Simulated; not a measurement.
# Rh4As4S4, a composed functional: a self-consistent calculation at fixed positions

Program: an electronic-structure code (development build), plane waves with its own PAW datasets. The cell is a known structure type with other elements put in, then strained and with its atoms displaced. It was generated, and needn't be a real material.

## Input

Lengths are in Å, energies in eV and positions fractional. Keys for the starting density, mixing and convergence are left out.

```yaml
crystal:
  lattice:
    - [5.941821, 0.027034, 0.016771]
    - [0.027034, 5.977599, 0.023062]
    - [0.016771, 0.023062, 5.992802]
  atoms:
    - { symbol: Rh, position: [0.960472, 0.97816, 0.056378] }
    - { symbol: Rh, position: [0.531004, 0.027326, 0.557565] }
    - { symbol: Rh, position: [0.487687, 0.516748, 0.018884] }
    - { symbol: Rh, position: [0.991192, 0.509598, 0.49654] }
    - { symbol: As, position: [0.610969, 0.600513, 0.576124] }
    - { symbol: As, position: [0.918518, 0.365578, 0.114287] }
    - { symbol: As, position: [0.076687, 0.90111, 0.4187] }
    - { symbol: As, position: [0.364877, 0.116747, 0.849973] }
    - { symbol: S, position: [0.388426, 0.42696, 0.409102] }
    - { symbol: S, position: [0.12698, 0.624182, 0.893773] }
    - { symbol: S, position: [0.877437, 0.10153, 0.524422] }
    - { symbol: S, position: [0.667493, 0.839453, 0.128586] }
kpoints:
  mp_grid: { grid: [3, 3, 3], shift: [0.5, 0.0, 0.5] }
magnetization:
  spin_polarized: false
scf:
  occupations: { method: fermi_dirac }
  lower_state_search: "off"
hamiltonian:
  pseudopotentials: { kind: paw }
  xc: { exchange: { b88: 0.2, rpw86: 0.8 }, correlation: pbe }
basis:
  ecutwfc: 420
```

## Result

- Free energy: -48955.8704 eV per cell, -4079.6559 eV per atom (its zero depends on the PAW datasets)
- Energy extrapolated to zero smearing: -48955.7899 eV per cell
- Valence electrons: 152
- k-points at the start of the run: 14
- Spin: not polarised

Electrons near each atom are the smooth valence density's integral over a sphere (radii in Å: Rh 1.40, As 1.40, S 1.32). The spheres may overlap, only waves up to 11 Å⁻¹ are summed, and the values aren't ionic charges.

| Atom | Electrons |
|---|---|
| Rh 1 | 16.83 |
| Rh 2 | 16.73 |
| Rh 3 | 16.28 |
| Rh 4 | 16.43 |
| As 5 | 14.56 |
| As 6 | 14.16 |
| As 7 | 15.01 |
| As 8 | 14.32 |
| S 9 | 5.73 |
| S 10 | 5.39 |
| S 11 | 6.41 |
| S 12 | 5.84 |

Long-wave Fourier components of the smooth valence density, as the integral over the cell of the density times exp(-iG·r), in electrons:

| h k l | d, Å | Re | Im |
|---|---|---|---|
| 0 0 1 | 5.993 | -7.28 | -2.75 |
| 0 1 0 | 5.977 | -0.41 | 1.23 |
| 1 0 0 | 5.942 | 4.93 | 6.19 |
| 0 1 1 | 4.248 | 1.14 | -6.93 |
| 1 1 0 | 4.233 | 1.73 | -5.38 |
| 1 0 1 | 4.231 | 7.77 | -29.7 |
| 0 1 -1 | 4.216 | -3.83 | -15.5 |
| 1 0 -1 | 4.208 | -6.95 | 21.0 |
| 1 -1 0 | 4.195 | 8.22 | -8.56 |
| 1 1 1 | 3.473 | 17.5 | -19.3 |
| 1 1 -1 | 3.442 | 18.9 | 16.9 |
| 1 -1 -1 | 3.439 | 10.2 | 12.7 |
| 1 -1 1 | 3.434 | 28.4 | 3.55 |
| 0 0 2 | 2.996 | 50.4 | -14.7 |

This state isn't known to be the ground state.
